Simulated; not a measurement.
# Hg2O4Br2Cs2, PBEsol: a self-consistent calculation at fixed positions

Program: an electronic-structure code (development build), plane waves with its own PAW datasets. The cell is a known structure type with other elements put in, then strained and with its atoms displaced. It was generated, and needn't be a real material.

## Input

Lengths are in Å, energies in eV and positions fractional. Keys for the starting density, mixing and convergence are left out.

```yaml
crystal:
  lattice:
    - [6.11787, -0.001402, 0.055741]
    - [3.060494, -6.76359, 0.011127]
    - [-0.054566, -0.014743, -5.851162]
  atoms:
    - { symbol: Hg, position: [0.081744, 0.835685, 0.757554] }
    - { symbol: Hg, position: [0.919441, 0.154208, 0.241655] }
    - { symbol: O, position: [0.248432, 0.004162, 0.991298] }
    - { symbol: O, position: [0.75009, 0.007587, 0.499614] }
    - { symbol: O, position: [0.75817, 0.999447, 0.000568] }
    - { symbol: O, position: [0.26491, 0.995883, 0.512596] }
    - { symbol: Br, position: [0.74519, 0.515018, 0.758569] }
    - { symbol: Br, position: [0.27387, 0.472765, 0.256807] }
    - { symbol: Cs, position: [0.382781, 0.215783, 0.748292] }
    - { symbol: Cs, position: [0.598301, 0.783455, 0.265692] }
kpoints:
  mp_grid: { grid: [3, 3, 3], shift: [0.0, 0.0, 0.5] }
magnetization:
  spin_polarized: false
scf:
  occupations: { method: fermi_dirac }
  lower_state_search: "off"
hamiltonian:
  pseudopotentials: { kind: paw }
  xc: pbesol
basis:
  ecutwfc: 420
```

## Result

- Free energy: -46213.7074 eV per cell, -4621.3707 eV per atom (its zero depends on the PAW datasets)
- Energy extrapolated to zero smearing: -46213.4396 eV per cell
- Valence electrons: 96
- k-points at the start of the run: 14
- Spin: not polarised

Electrons near each atom are the smooth valence density's integral over a sphere (radii in Å: Hg 1.40, O 0.95, Br 1.40, Cs 1.40). The spheres may overlap, only waves up to 11 Å⁻¹ are summed, and the values aren't ionic charges.

| Atom | Electrons |
|---|---|
| Hg 1 | 18.32 |
| Hg 2 | 18.32 |
| O 3 | 5.37 |
| O 4 | 5.36 |
| O 5 | 5.37 |
| O 6 | 5.37 |
| Br 7 | 5.92 |
| Br 8 | 5.92 |
| Cs 9 | 6.72 |
| Cs 10 | 6.72 |

Long-wave Fourier components of the smooth valence density, as its integral over the cell times exp(-iG·r), in electrons:

| h k l | d, Å | Re | Im |
|---|---|---|---|
| 0 1 0 | 6.763 | 33.4 | -0.08 |
| 0 0 1 | 5.850 | 1.10 | 0.75 |
| 1 1 0 | 5.575 | 19.8 | 0.25 |
| 1 0 0 | 5.572 | 18.7 | -0.59 |
| 0 1 1 | 4.436 | -16.6 | -0.61 |
| 0 1 -1 | 4.414 | 18.0 | -0.25 |
| 1 0 -1 | 4.074 | -10.2 | -0.61 |
| 1 1 -1 | 4.066 | 12.8 | 0.82 |
| 1 1 1 | 4.006 | -8.80 | -1.12 |
| 1 0 1 | 3.998 | 15.2 | 0.94 |
| 1 2 0 | 3.630 | 7.68 | 0.36 |
| 1 -1 0 | 3.628 | 6.81 | 0.02 |
| 0 2 0 | 3.381 | 7.32 | -0.65 |
| 1 -1 -1 | 3.104 | -36.5 | 0.70 |

This state isn't known to be the ground state.
